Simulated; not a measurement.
# Ge8Na4Li4, PBE: a self-consistent calculation at fixed positions

Program: an electronic-structure code (development build), plane waves with its own PAW datasets. The cell is a known structure type with other elements put in, then strained and with its atoms displaced. It was generated, and needn't be a real material.

## Input

Lengths are in Å, energies in eV and positions fractional. Keys for the starting density, mixing and convergence are left out.

```yaml
crystal:
  lattice:
    - [7.57531, -0.07792, -0.202851]
    - [-0.038344, 3.723333, 0.03274]
    - [-0.27663, 0.090729, 10.347988]
  atoms:
    - { symbol: Ge, position: [0.245004, 0.268833, 0.068128] }
    - { symbol: Ge, position: [0.278858, 0.746836, 0.564431] }
    - { symbol: Ge, position: [0.69123, 0.288904, 0.4058] }
    - { symbol: Ge, position: [0.7929, 0.788732, 0.927261] }
    - { symbol: Ge, position: [0.182351, 0.254867, 0.685659] }
    - { symbol: Ge, position: [0.334119, 0.784187, 0.155101] }
    - { symbol: Ge, position: [0.667732, 0.333853, 0.830691] }
    - { symbol: Ge, position: [0.83806, 0.751222, 0.341233] }
    - { symbol: Na, position: [0.098775, 0.255395, 0.3723] }
    - { symbol: Na, position: [0.375894, 0.782975, 0.870927] }
    - { symbol: Na, position: [0.634347, 0.286744, 0.130995] }
    - { symbol: Na, position: [0.875682, 0.73191, 0.619202] }
    - { symbol: Li, position: [0.490577, 0.272831, 0.611948] }
    - { symbol: Li, position: [0.017322, 0.75808, 0.090326] }
    - { symbol: Li, position: [0.008329, 0.260638, 0.873932] }
    - { symbol: Li, position: [0.465115, 0.733997, 0.391306] }
kpoints:
  mp_grid: { grid: [3, 5, 2], shift: [0.0, 0.0, 0.0] }
magnetization:
  spin_polarized: false
scf:
  occupations: { method: fermi_dirac }
  lower_state_search: "off"
hamiltonian:
  pseudopotentials: { kind: paw }
  xc: pbe
basis:
  ecutwfc: 420
```

## Result

- Free energy: -41123.1104 eV per cell, -2570.1944 eV per atom (its zero depends on the PAW datasets)
- Energy extrapolated to zero smearing: -41123.0314 eV per cell
- Valence electrons: 160
- k-points at the start of the run: 16
- Spin: not polarised

Electrons near each atom are the smooth valence density's integral over a sphere (radii in Å: Ge 1.40, Na 1.40, Li 1.40). The spheres may overlap, only waves up to 11 Å⁻¹ are summed, and the values aren't ionic charges.

| Atom | Electrons |
|---|---|
| Ge 1 | 13.48 |
| Ge 2 | 13.19 |
| Ge 3 | 13.31 |
| Ge 4 | 13.32 |
| Ge 5 | 13.14 |
| Ge 6 | 13.45 |
| Ge 7 | 13.23 |
| Ge 8 | 13.25 |
| Na 9 | 8.37 |
| Na 10 | 8.39 |
| Na 11 | 8.37 |
| Na 12 | 8.33 |
| Li 13 | 3.03 |
| Li 14 | 3.05 |
| Li 15 | 3.07 |
| Li 16 | 3.02 |

Long-wave Fourier components of the smooth valence density, as its integral over the cell times exp(-iG·r), in electrons:

| h k l | d, Å | Re | Im |
|---|---|---|---|
| 0 0 1 | 10.336 | 1.77 | 0.00 |
| 1 0 0 | 7.566 | -2.69 | -1.64 |
| 1 0 -1 | 6.266 | -14.5 | -2.78 |
| 1 0 1 | 5.956 | -8.73 | -0.15 |
| 0 0 2 | 5.168 | 5.26 | 4.51 |
| 1 0 -2 | 4.377 | 48.6 | -5.99 |
| 1 0 2 | 4.165 | -48.7 | 0.44 |
| 2 0 0 | 3.783 | -51.5 | 4.04 |
| 0 1 0 | 3.722 | -6.68 | 1.35 |
| 2 0 -1 | 3.615 | -7.64 | 6.20 |
| 0 1 1 | 3.521 | 5.04 | -3.93 |
| 2 0 1 | 3.493 | -1.38 | 1.23 |
| 0 1 -1 | 3.484 | 1.58 | 0.59 |
| 0 0 3 | 3.445 | 2.01 | -7.93 |

This state isn't known to be the ground state.
